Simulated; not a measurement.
# Bi2Br4Mn2S2, revPBE +U: a self-consistent calculation at fixed positions

Program: an electronic-structure code (development build), plane waves with its own PAW datasets. The cell is a known structure type with other elements put in, at an estimated volume. It was generated, and needn't be a real material.

## Input

Lengths are in Å, energies in eV and positions fractional. Keys for the starting density, mixing and convergence are left out.

```yaml
crystal:
  lattice:
    - [4.142935, 0.0, 0.0]
    - [2.071468, -6.673164, 0.0]
    - [0.0, 0.0, -8.973751]
  atoms:
    - { symbol: Bi, position: [0.2997, 0.4006, 0.75] }
    - { symbol: Bi, position: [0.7003, 0.5994, 0.25] }
    - { symbol: Br, position: [0.35239, 0.29522, 0.43825] }
    - { symbol: Br, position: [0.64761, 0.70478, 0.93825] }
    - { symbol: Br, position: [0.64761, 0.70478, 0.56175] }
    - { symbol: Br, position: [0.35239, 0.29522, 0.06175] }
    - { symbol: Mn, position: [0.0, 0.0, 0.5] }
    - { symbol: Mn, position: [0.0, 0.0, 0.0] }
    - { symbol: S, position: [0.93727, 0.12546, 0.75] }
    - { symbol: S, position: [0.06273, 0.87454, 0.25] }
kpoints:
  mp_grid: { grid: [5, 3, 2], shift: [0.5, 0.0, 0.0] }
magnetization:
  spin_polarized: true
scf:
  occupations: { method: fermi_dirac, width: 0.1441 }
hamiltonian:
  pseudopotentials: { kind: paw }
  xc: revpbe
  hubbard:
    projectors: all-electron-ortho-atomic
    sites: [{ species: Mn, l: d, u_eff: 6.82 }]
    double_counting: amf
basis:
  ecutwfc: 420
```

## Result

- Free energy: -45592.5566 eV per cell, -4559.2557 eV per atom (its zero depends on the PAW datasets)
- Energy extrapolated to zero smearing: -45592.5433 eV per cell
- Valence electrons: 100
- k-points at the start of the run: 16
- Spin: collinear
- Total spin moment of the cell: about 0.0 μB

Electrons near each atom are the smooth valence density's integral over a sphere (radii in Å: Bi 1.40, Br 1.40, Mn 1.40, S 1.32). The spheres may overlap, only waves up to 11 Å⁻¹ are summed, and the values aren't ionic charges. The spin moments are the program's own, from other spheres that don't overlap.

| Atom | Electrons | Spin moment, μB |
|---|---|---|
| Bi 1 | 12.58 | 0.01 |
| Bi 2 | 12.58 | 0.01 |
| Br 3 | 6.10 | 0.00 |
| Br 4 | 6.10 | 0.00 |
| Br 5 | 6.10 | 0.00 |
| Br 6 | 6.10 | 0.00 |
| Mn 7 | 14.15 | -0.01 |
| Mn 8 | 14.15 | -0.01 |
| S 9 | 5.35 | -0.01 |
| S 10 | 5.35 | -0.01 |

Long-wave Fourier components of the smooth valence density, as its integral over the cell times exp(-iG·r), in electrons:

| h k l | d, Å | Re | Im |
|---|---|---|---|
| 0 1 0 | 6.673 | 7.49 | 0.00 |
| 0 1 1 | 5.355 | 12.7 | 0.00 |
| 0 1 -1 | 5.355 | -12.7 | 0.00 |
| 0 0 2 | 4.487 | 8.69 | 0.00 |
| 1 0 0 | 3.957 | 14.7 | 0.00 |
| 1 1 0 | 3.957 | 14.7 | 0.00 |
| 0 1 2 | 3.724 | 30.5 | 0.00 |
| 0 1 -2 | 3.724 | 30.5 | 0.00 |
| 1 0 1 | 3.620 | 10.4 | 0.00 |
| 1 0 -1 | 3.620 | -10.4 | 0.00 |
| 1 1 1 | 3.620 | -10.4 | 0.00 |
| 1 1 -1 | 3.620 | 10.4 | 0.00 |
| 0 2 0 | 3.337 | 16.1 | 0.00 |
| 0 2 1 | 3.127 | -7.26 | 0.00 |

A later search on this cell and these settings reached a state 1.4 meV per atom lower, so the state above isn't the ground state.
